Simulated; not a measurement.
# Ru2TbSi2, a composed functional: a self-consistent calculation at fixed positions

Program: an electronic-structure code (development build), plane waves with its own PAW datasets. The cell matches entry 1538172 of the Crystallography Open Database, at 0.978 times its volume per atom.

## Input

Lengths are in Å, energies in eV and positions fractional. Keys for the starting density, mixing and convergence are left out.

```yaml
crystal:
  lattice:
    - [-2.06255901, 2.06255901, 4.75073446]
    - [2.06255901, -2.06255901, 4.75073446]
    - [2.06255901, 2.06255901, -4.75073446]
  atoms:
    - { symbol: Ru, position: [0.75, 0.25, 0.5] }
    - { symbol: Ru, position: [0.25, 0.75, 0.5] }
    - { symbol: Tb, position: [0.0, 0.0, 0.0] }
    - { symbol: Si, position: [0.371, 0.371, 0.0] }
    - { symbol: Si, position: [0.629, 0.629, 0.0] }
kpoints:
  mp_grid: { grid: [5, 5, 6], shift: [0.0, 0.0, 0.0] }
magnetization:
  spin_polarized: false
scf:
  occupations: { method: gaussian, width: 0.0316 }
  lower_state_search: "off"
hamiltonian:
  pseudopotentials: { kind: paw }
  xc: { exchange: { pbe: 0.86, rpbe: 0.14 }, correlation: pbe }
basis:
  ecutwfc: 420
```

## Result

- Free energy: -22975.7530 eV per cell, -4595.1506 eV per atom (its zero depends on the PAW datasets)
- Energy extrapolated to zero smearing: -22975.7458 eV per cell
- Valence electrons: 59
- k-points at the start of the run: 48
- Spin: not polarised

Electrons near each atom are the smooth valence density's integral over a sphere (radii in Å: Ru 1.40, Tb 1.40, Si 1.40). The spheres may overlap, only waves up to 11 Å⁻¹ are summed, and the values aren't ionic charges.

| Atom | Electrons |
|---|---|
| Ru 1 | 15.54 |
| Ru 2 | 15.54 |
| Tb 3 | 16.88 |
| Si 4 | 4.08 |
| Si 5 | 4.08 |

Long-wave Fourier components of the smooth valence density, as its integral over the cell times exp(-iG·r), in electrons:

| h k l | d, Å | Re | Im |
|---|---|---|---|
| 1 1 -1 | 4.751 | -11.1 | 0.00 |
| 0 1 0 | 3.784 | 11.1 | 0.00 |
| 0 1 -1 | 3.784 | 11.1 | 0.00 |
| 1 0 0 | 3.784 | 11.1 | 0.00 |
| 1 0 -1 | 3.784 | 11.1 | 0.00 |
| 0 0 1 | 2.917 | -5.48 | 0.00 |
| 1 -1 0 | 2.917 | -5.49 | 0.00 |
| 1 2 -2 | 2.512 | 10.9 | 0.00 |
| 1 2 -1 | 2.512 | 10.9 | 0.00 |
| 2 1 -1 | 2.512 | 10.9 | 0.00 |
| 2 1 -2 | 2.512 | 10.9 | 0.00 |
| 0 2 -1 | 2.486 | 25.6 | 0.00 |
| 1 1 0 | 2.486 | 25.6 | 0.00 |
| 1 1 -2 | 2.486 | 25.6 | 0.00 |

This state isn't known to be the ground state.
